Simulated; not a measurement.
# I2S2Er2, PBE: a self-consistent calculation at fixed positions

Program: an electronic-structure code (development build), plane waves with its own PAW datasets. The cell is a known structure type with other elements put in, then strained and with its atoms displaced. It was generated, and needn't be a real material.

## Input

Lengths are in Å, energies in eV and positions fractional. Keys for the starting density, mixing and convergence are left out.

```yaml
crystal:
  lattice:
    - [4.467267, -0.02675, -0.043141]
    - [-0.02675, 4.509505, 0.053721]
    - [-0.078464, 0.097708, 7.931035]
  atoms:
    - { symbol: I, position: [0.720981, 0.23981, 0.036235] }
    - { symbol: I, position: [0.316172, 0.688508, 0.01882] }
    - { symbol: S, position: [0.306558, 0.284527, 0.658768] }
    - { symbol: S, position: [0.728682, 0.762249, 0.345791] }
    - { symbol: Er, position: [0.200626, 0.279362, 0.243192] }
    - { symbol: Er, position: [0.823356, 0.720887, 0.792891] }
kpoints:
  mp_grid: { grid: [4, 4, 3], shift: [0.5, 0.5, 0.0] }
magnetization:
  spin_polarized: false
scf:
  occupations: { method: fermi_dirac }
  lower_state_search: "off"
hamiltonian:
  pseudopotentials: { kind: paw }
  xc: pbe
basis:
  ecutwfc: 420
```

## Result

- Free energy: -41004.2282 eV per cell, -6834.0380 eV per atom (its zero depends on the PAW datasets)
- Energy extrapolated to zero smearing: -41003.6782 eV per cell
- Valence electrons: 90
- k-points at the start of the run: 24
- Spin: not polarised

Electrons near each atom are the smooth valence density's integral over a sphere (radii in Å: I 1.40, S 1.32, Er 1.40). The spheres may overlap, only waves up to 11 Å⁻¹ are summed, and the values aren't ionic charges.

| Atom | Electrons |
|---|---|
| I 1 | 15.41 |
| I 2 | 15.44 |
| S 3 | 5.10 |
| S 4 | 5.12 |
| Er 5 | 20.14 |
| Er 6 | 19.98 |

Long-wave Fourier components of the smooth valence density, as its integral over the cell times exp(-iG·r), in electrons:

| h k l | d, Å | Re | Im |
|---|---|---|---|
| 0 0 1 | 7.928 | 30.8 | -5.97 |
| 0 1 0 | 4.508 | -11.3 | -0.89 |
| 1 0 0 | 4.466 | 3.59 | 0.07 |
| 0 0 2 | 3.964 | -11.1 | -1.05 |
| 0 1 1 | 3.960 | -32.1 | 2.48 |
| 1 0 -1 | 3.924 | 19.1 | 1.29 |
| 0 1 -1 | 3.879 | 22.9 | 3.31 |
| 1 0 1 | 3.860 | -26.5 | 6.08 |
| 1 -1 0 | 3.191 | 13.1 | 4.73 |
| 1 1 0 | 3.155 | -13.8 | 5.88 |
| 0 1 2 | 3.013 | -13.9 | 2.44 |
| 1 0 -2 | 2.994 | -4.53 | -2.51 |
| 1 -1 -1 | 2.993 | -32.5 | 2.37 |
| 0 1 -2 | 2.942 | 17.5 | 1.95 |

This state isn't known to be the ground state.
